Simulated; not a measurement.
# Na2Sn4As4, PBE: a self-consistent calculation at fixed positions

Program: an electronic-structure code (development build), plane waves with its own PAW datasets. The cell is strained, with displaced atoms. It was generated, and needn't be a real material.

## Input

Lengths are in Å, energies in eV and positions fractional. Keys for the starting density, mixing and convergence are left out.

```yaml
crystal:
  lattice:
    - [5.974798, 3.452818, 0.001862]
    - [-1.987886, 3.446386, -0.001627]
    - [1.995603, 1.148935, 9.12551]
  atoms:
    - { symbol: Na, position: [0.024315, 0.006868, 0.955396] }
    - { symbol: Na, position: [0.462067, 0.477842, 0.027662] }
    - { symbol: Sn, position: [0.26736, 0.507677, 0.627011] }
    - { symbol: Sn, position: [0.825154, 0.955893, 0.640625] }
    - { symbol: Sn, position: [0.185975, 0.049804, 0.381549] }
    - { symbol: Sn, position: [0.683319, 0.470177, 0.357563] }
    - { symbol: As, position: [0.067347, 0.487848, 0.237071] }
    - { symbol: As, position: [0.626349, 0.959669, 0.216403] }
    - { symbol: As, position: [0.400037, 0.927787, 0.790865] }
    - { symbol: As, position: [0.904749, 0.425346, 0.791005] }
kpoints:
  mp_grid: { grid: [3, 5, 2], shift: [0.0, 0.5, 0.0] }
magnetization:
  spin_polarized: false
scf:
  occupations: { method: fermi_dirac }
  lower_state_search: "off"
hamiltonian:
  pseudopotentials: { kind: paw }
  xc: pbe
basis:
  ecutwfc: 420
```

## Result

- Free energy: -46494.8120 eV per cell, -4649.4812 eV per atom (its zero depends on the PAW datasets)
- Energy extrapolated to zero smearing: -46494.7405 eV per cell
- Valence electrons: 134
- k-points at the start of the run: 16
- Spin: not polarised

Electrons near each atom are the smooth valence density's integral over a sphere (radii in Å: Na 1.40, Sn 1.40, As 1.40). The spheres may overlap, only waves up to 11 Å⁻¹ are summed, and the values aren't ionic charges.

| Atom | Electrons |
|---|---|
| Na 1 | 8.39 |
| Na 2 | 8.26 |
| Sn 3 | 12.25 |
| Sn 4 | 12.28 |
| Sn 5 | 12.26 |
| Sn 6 | 12.39 |
| As 7 | 14.15 |
| As 8 | 14.18 |
| As 9 | 14.00 |
| As 10 | 14.25 |

Long-wave Fourier components of the smooth valence density, as the integral over the cell of the density times exp(-iG·r), in electrons:

| h k l | d, Å | Re | Im |
|---|---|---|---|
| 0 0 1 | 9.125 | -6.99 | 0.75 |
| 1 0 0 | 6.691 | 7.28 | -0.77 |
| 1 0 1 | 6.163 | 1.66 | 5.85 |
| 1 0 -1 | 4.858 | -8.80 | -3.32 |
| 0 0 2 | 4.562 | -35.3 | 6.52 |
| 1 0 2 | 4.290 | -1.62 | -4.98 |
| 0 1 0 | 3.979 | -0.86 | -1.15 |
| 0 1 -1 | 3.648 | 4.92 | -4.70 |
| 0 1 1 | 3.646 | -2.35 | 5.67 |
| 2 0 1 | 3.424 | -21.5 | 5.83 |
| 1 1 0 | 3.421 | -7.67 | -7.36 |
| 1 -1 0 | 3.418 | -8.14 | 11.4 |
| 1 0 -2 | 3.401 | -4.95 | -13.2 |
| 2 0 0 | 3.345 | 1.02 | -1.34 |

This state isn't known to be the ground state.
